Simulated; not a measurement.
# Sr2MnO4, PBE +U: a self-consistent calculation at fixed positions

Program: an electronic-structure code (development build), plane waves with its own PAW datasets. The cell is a slab in vacuum. It was generated, and needn't be a real material.

## Input

Lengths are in Å, energies in eV and positions fractional. Keys for the starting density, mixing and convergence are left out.

```yaml
crystal:
  lattice:
    - [3.813289, 0.0, 0.0]
    - [0.021074, -3.855395, 0.0]
    - [0.0, 0.0, 20.90061654]
  atoms:
    - { symbol: Sr, position: [0.721036, 0.249402, 0.59038161] }
    - { symbol: Sr, position: [0.738788, 0.251022, 0.41630286] }
    - { symbol: Mn, position: [0.22674, 0.749171, 0.50161168] }
    - { symbol: O, position: [0.231677, 0.263989, 0.5039122] }
    - { symbol: O, position: [0.731004, 0.747041, 0.50094178] }
    - { symbol: O, position: [0.266771, 0.759782, 0.40668657] }
    - { symbol: O, position: [0.214019, 0.716872, 0.59331343] }
kpoints:
  mp_grid: { grid: [5, 5, 1], shift: [0.5, 0.5, 0.0] }
magnetization:
  spin_polarized: true
scf:
  occupations: { method: fermi_dirac, width: 0.066 }
hamiltonian:
  pseudopotentials: { kind: paw }
  xc: pbe
  hubbard:
    projectors: all-electron-ortho-atomic
    sites: [{ species: Mn, l: d, u_eff: 2.34 }]
efield:
  axis: 3
  dipole_correction: true
  amplitude: 0.094
basis:
  ecutwfc: 420
```

## Result

- Free energy: -13261.4672 eV per cell, -1894.4953 eV per atom (its zero depends on the PAW datasets)
- Energy extrapolated to zero smearing: -13261.4665 eV per cell
- Valence electrons: 59
- k-points at the start of the run: 13
- Spin: collinear
- Total spin moment of the cell: about 3.0 μB

Electrons near each atom are the smooth valence density's integral over a sphere (radii in Å: Sr 1.40, Mn 1.40, O 0.95). The spheres may overlap, only waves up to 11 Å⁻¹ are summed, and the values aren't ionic charges. The spin moments are the program's own, from other spheres that don't overlap.

| Atom | Electrons | Spin moment, μB |
|---|---|---|
| Sr 1 | 8.06 | 0.01 |
| Sr 2 | 8.07 | 0.01 |
| Mn 3 | 15.59 | 2.52 |
| O 4 | 5.73 | 0.01 |
| O 5 | 5.74 | 0.02 |
| O 6 | 5.58 | -0.01 |
| O 7 | 5.61 | 0.00 |

Eigenvalues of the Hubbard occupation matrices (spin up; spin down):

- Mn 3 3d: 0.46 0.53 0.99 0.99 0.99; 0.15 0.17 0.17 0.29 0.34

Long-wave Fourier components of the smooth valence density, as its integral over the cell times exp(-iG·r), in electrons:

| h k l | d, Å | Re | Im |
|---|---|---|---|
| 0 0 1 | 20.901 | -53.5 | 0.66 |
| 0 0 2 | 10.450 | 39.3 | -0.99 |
| 0 0 3 | 6.967 | -22.0 | 0.89 |
| 0 0 4 | 5.225 | 7.46 | -0.50 |
| 0 0 5 | 4.180 | -0.06 | 0.16 |
| 0 1 0 | 3.855 | -1.38 | 10.0 |
| 1 0 0 | 3.813 | 0.80 | -9.97 |
| 0 1 1 | 3.791 | 1.49 | -10.7 |
| 0 1 -1 | 3.791 | 0.99 | -9.21 |
| 1 0 1 | 3.751 | -0.92 | 10.5 |
| 1 0 -1 | 3.751 | -0.90 | 9.26 |
| 0 1 2 | 3.617 | -1.16 | 11.0 |
| 0 1 -2 | 3.617 | -0.61 | 8.56 |
| 1 0 2 | 3.582 | 1.03 | -10.7 |

This state isn't known to be the ground state.
